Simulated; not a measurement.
# I2Sb2Se4Si2, r2SCAN: a self-consistent calculation at fixed positions

Program: an electronic-structure code (development build), plane waves with its own PAW datasets. The cell is a known structure type with other elements put in, at an estimated volume. It was generated, and needn't be a real material.

## Input

Lengths are in Å, energies in eV and positions fractional. Keys for the starting density, mixing and convergence are left out.

```yaml
crystal:
  lattice:
    - [0.0, 4.086762, 0.0]
    - [6.743425, -2.043381, 0.0]
    - [0.226793, 0.0, -10.229836]
  atoms:
    - { symbol: I, position: [0.36336, 0.72672, 0.9229] }
    - { symbol: I, position: [0.63664, 0.27328, 0.0771] }
    - { symbol: Sb, position: [0.29385, 0.5877, 0.31524] }
    - { symbol: Sb, position: [0.70615, 0.4123, 0.68476] }
    - { symbol: Se, position: [0.07442, 0.14884, 0.74199] }
    - { symbol: Se, position: [0.92558, 0.85116, 0.25801] }
    - { symbol: Se, position: [0.3611, 0.7222, 0.55477] }
    - { symbol: Se, position: [0.6389, 0.2778, 0.44523] }
    - { symbol: Si, position: [0.0, 0.0, 0.5] }
    - { symbol: Si, position: [0.0, 0.0, 0.0] }
kpoints:
  mp_grid: { grid: [5, 3, 2], shift: [0.0, 0.5, 0.0] }
magnetization:
  spin_polarized: false
scf:
  occupations: { method: fermi_dirac }
  lower_state_search: "off"
hamiltonian:
  pseudopotentials: { kind: paw }
  xc: r2scan
basis:
  ecutwfc: 500
```

## Result

- Free energy: -51245.9471 eV per cell, -5124.5947 eV per atom (its zero depends on the PAW datasets)
- Energy extrapolated to zero smearing: -51245.9303 eV per cell
- Valence electrons: 136
- k-points at the start of the run: 16
- Spin: not polarised

Electrons near each atom are the smooth valence density's integral over a sphere (radii in Å: I 1.40, Sb 1.40, Se 1.40, Si 1.40). The spheres may overlap, only waves up to 11 Å⁻¹ are summed, and the values aren't ionic charges.

| Atom | Electrons |
|---|---|
| I 1 | 15.10 |
| I 2 | 15.10 |
| Sb 3 | 12.89 |
| Sb 4 | 12.89 |
| Se 5 | 14.98 |
| Se 6 | 14.98 |
| Se 7 | 14.97 |
| Se 8 | 14.97 |
| Si 9 | 2.83 |
| Si 10 | 2.83 |

Long-wave Fourier components of the smooth valence density, as its integral over the cell times exp(-iG·r), in electrons:

| h k l | d, Å | Re | Im |
|---|---|---|---|
| 0 0 1 | 10.230 | -13.2 | 0.00 |
| 0 1 0 | 6.742 | -8.40 | 0.00 |
| 0 1 1 | 5.688 | 20.4 | 0.00 |
| 0 1 -1 | 5.573 | -3.44 | 0.00 |
| 0 0 2 | 5.115 | -1.77 | 0.00 |
| 0 1 2 | 4.119 | -19.2 | 0.00 |
| 0 1 -2 | 4.032 | 10.3 | 0.00 |
| 1 0 0 | 3.911 | -12.0 | 0.00 |
| 1 -1 0 | 3.911 | -12.0 | 0.00 |
| 1 0 1 | 3.661 | 9.83 | 0.00 |
| 1 -1 -1 | 3.661 | 9.83 | 0.00 |
| 1 0 -1 | 3.645 | -5.46 | 0.00 |
| 1 -1 1 | 3.645 | -5.46 | 0.00 |
| 0 0 3 | 3.410 | 12.3 | 0.00 |

This state isn't known to be the ground state.
